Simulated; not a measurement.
# H2Cl2Er2, a composed functional: a self-consistent calculation at fixed positions

Program: an electronic-structure code (development build), plane waves with its own PAW datasets. The cell is disordered. It was generated, and needn't be a real material.

## Input

Lengths are in Å, energies in eV and positions fractional. Keys for the starting density, mixing and convergence are left out.

```yaml
crystal:
  lattice:
    - [4.376582, 0.220985, 0.646355]
    - [-0.038306, 4.412806, 0.167413]
    - [-0.701272, 0.461105, 5.760471]
  atoms:
    - { symbol: H, position: [0.460572, 0.133317, 0.565818] }
    - { symbol: H, position: [0.74033, 0.305275, 0.191592] }
    - { symbol: Cl, position: [0.86772, 0.007516, 0.453488] }
    - { symbol: Cl, position: [0.709176, 0.914839, 0.092308] }
    - { symbol: Er, position: [0.227527, 0.517737, 0.265773] }
    - { symbol: Er, position: [0.769999, 0.462465, 0.770387] }
kpoints:
  mp_grid: { grid: [4, 4, 3], shift: [0.5, 0.5, 0.0] }
magnetization:
  spin_polarized: false
scf:
  occupations: { method: fermi_dirac }
  lower_state_search: "off"
hamiltonian:
  pseudopotentials: { kind: paw }
  xc: { exchange: { pbe: 0.74, slater: 0.26 }, correlation: pbesol }
basis:
  ecutwfc: 420
```

## Result

- Free energy: -26211.5207 eV per cell, -4368.5868 eV per atom (its zero depends on the PAW datasets)
- Energy extrapolated to zero smearing: -26210.9760 eV per cell
- Valence electrons: 60
- k-points at the start of the run: 24
- Spin: not polarised

Electrons near each atom are the smooth valence density's integral over a sphere (radii in Å: H 0.66, Cl 1.28, Er 1.40). The spheres may overlap, only waves up to 11 Å⁻¹ are summed, and the values aren't ionic charges.

| Atom | Electrons |
|---|---|
| H 1 | 0.58 |
| H 2 | 0.63 |
| Cl 3 | 6.37 |
| Cl 4 | 6.35 |
| Er 5 | 19.97 |
| Er 6 | 19.96 |

Long-wave Fourier components of the smooth valence density, as its integral over the cell times exp(-iG·r), in electrons:

| h k l | d, Å | Re | Im |
|---|---|---|---|
| 0 0 1 | 5.779 | -0.70 | -5.34 |
| 1 0 0 | 4.423 | 5.92 | 9.38 |
| 0 1 0 | 4.381 | -24.9 | -1.31 |
| 0 1 1 | 3.705 | 4.27 | -0.54 |
| 1 0 1 | 3.554 | -30.5 | 3.89 |
| 1 0 -1 | 3.473 | 24.3 | 5.41 |
| 0 1 -1 | 3.311 | -7.94 | 3.63 |
| 1 1 0 | 3.183 | 1.25 | 5.63 |
| 1 -1 0 | 3.047 | -6.51 | 5.57 |
| 1 1 1 | 2.917 | 26.6 | -2.33 |
| 0 0 2 | 2.890 | -23.7 | 4.12 |
| 1 -1 -1 | 2.770 | -30.0 | -0.33 |
| 1 1 -1 | 2.675 | -30.9 | -5.43 |
| 1 -1 1 | 2.626 | 25.9 | -4.05 |

This state isn't known to be the ground state.
